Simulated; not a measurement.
# F9Co3Cs3, PBE: a self-consistent calculation at fixed positions

Program: an electronic-structure code (development build), plane waves with its own PAW datasets. The cell is strained, with displaced atoms. It was generated, and needn't be a real material.

## Input

Lengths are in Å, energies in eV and positions fractional. Keys for the starting density, mixing and convergence are left out.

```yaml
crystal:
  lattice:
    - [3.129746, 5.505337, 0.064832]
    - [-3.165849, 5.526181, 0.047558]
    - [-3.132796, 1.927959, 7.321728]
  atoms:
    - { symbol: F, position: [0.705625, 0.01084, 0.686166] }
    - { symbol: F, position: [0.279518, 0.014319, 0.679306] }
    - { symbol: F, position: [0.667703, 0.623118, 0.679073] }
    - { symbol: F, position: [0.70852, 0.995163, 0.306118] }
    - { symbol: F, position: [0.302362, 0.962377, 0.325701] }
    - { symbol: F, position: [0.305469, 0.391906, 0.324331] }
    - { symbol: Co, position: [0.489719, 0.999184, 0.50378] }
    - { symbol: Cs, position: [0.004845, 0.008843, 0.00011] }
    - { symbol: F, position: [0.488177, 0.507526, 0.000361] }
    - { symbol: F, position: [0.002614, 0.502442, 0.002055] }
    - { symbol: F, position: [0.484517, 0.999665, 0.006314] }
    - { symbol: Co, position: [0.377132, 0.242551, 0.134464] }
    - { symbol: Co, position: [0.641774, 0.739846, 0.873321] }
    - { symbol: Cs, position: [0.204406, 0.567004, 0.644745] }
    - { symbol: Cs, position: [0.792329, 0.428414, 0.335985] }
kpoints:
  mp_grid: { grid: [4, 4, 3], shift: [0.5, 0.0, 0.0] }
magnetization:
  spin_polarized: false
scf:
  occupations: { method: fermi_dirac }
  lower_state_search: "off"
hamiltonian:
  pseudopotentials: { kind: paw }
  xc: pbe
basis:
  ecutwfc: 420
```

## Result

- Free energy: -39670.0774 eV per cell, -2644.6718 eV per atom (its zero depends on the PAW datasets)
- Energy extrapolated to zero smearing: -39669.8274 eV per cell
- Valence electrons: 141
- k-points at the start of the run: 24
- Spin: not polarised

Electrons near each atom are the smooth valence density's integral over a sphere (radii in Å: F 0.96, Co 1.39, Cs 1.40). The spheres may overlap, only waves up to 11 Å⁻¹ are summed, and the values aren't ionic charges.

| Atom | Electrons |
|---|---|
| F 1 | 6.68 |
| F 2 | 6.69 |
| F 3 | 6.71 |
| F 4 | 6.69 |
| F 5 | 6.68 |
| F 6 | 6.69 |
| Co 7 | 16.90 |
| Cs 8 | 6.70 |
| F 9 | 6.68 |
| F 10 | 6.70 |
| F 11 | 6.68 |
| Co 12 | 16.61 |
| Co 13 | 16.57 |
| Cs 14 | 6.70 |
| Cs 15 | 6.69 |

Long-wave Fourier components of the smooth valence density, as its integral over the cell times exp(-iG·r), in electrons:

| h k l | d, Å | Re | Im |
|---|---|---|---|
| 0 0 1 | 7.310 | 8.27 | -0.99 |
| 0 1 1 | 5.326 | -47.3 | -0.35 |
| 1 1 0 | 5.322 | -45.1 | -1.99 |
| 1 0 0 | 5.310 | -44.7 | -1.64 |
| 1 1 1 | 4.969 | 18.5 | 0.14 |
| 0 1 0 | 4.894 | 19.4 | 1.16 |
| 1 0 -1 | 4.852 | 20.7 | 1.67 |
| 1 0 1 | 3.896 | -14.2 | 3.22 |
| 0 1 2 | 3.888 | -15.1 | -1.53 |
| 1 1 -1 | 3.848 | -15.5 | 0.62 |
| 0 0 2 | 3.655 | 7.51 | -1.59 |
| 1 1 2 | 3.469 | 8.25 | -1.19 |
| 0 1 -1 | 3.416 | 9.52 | 0.37 |
| 1 0 -2 | 3.392 | 9.80 | -5.29 |

This state isn't known to be the ground state.
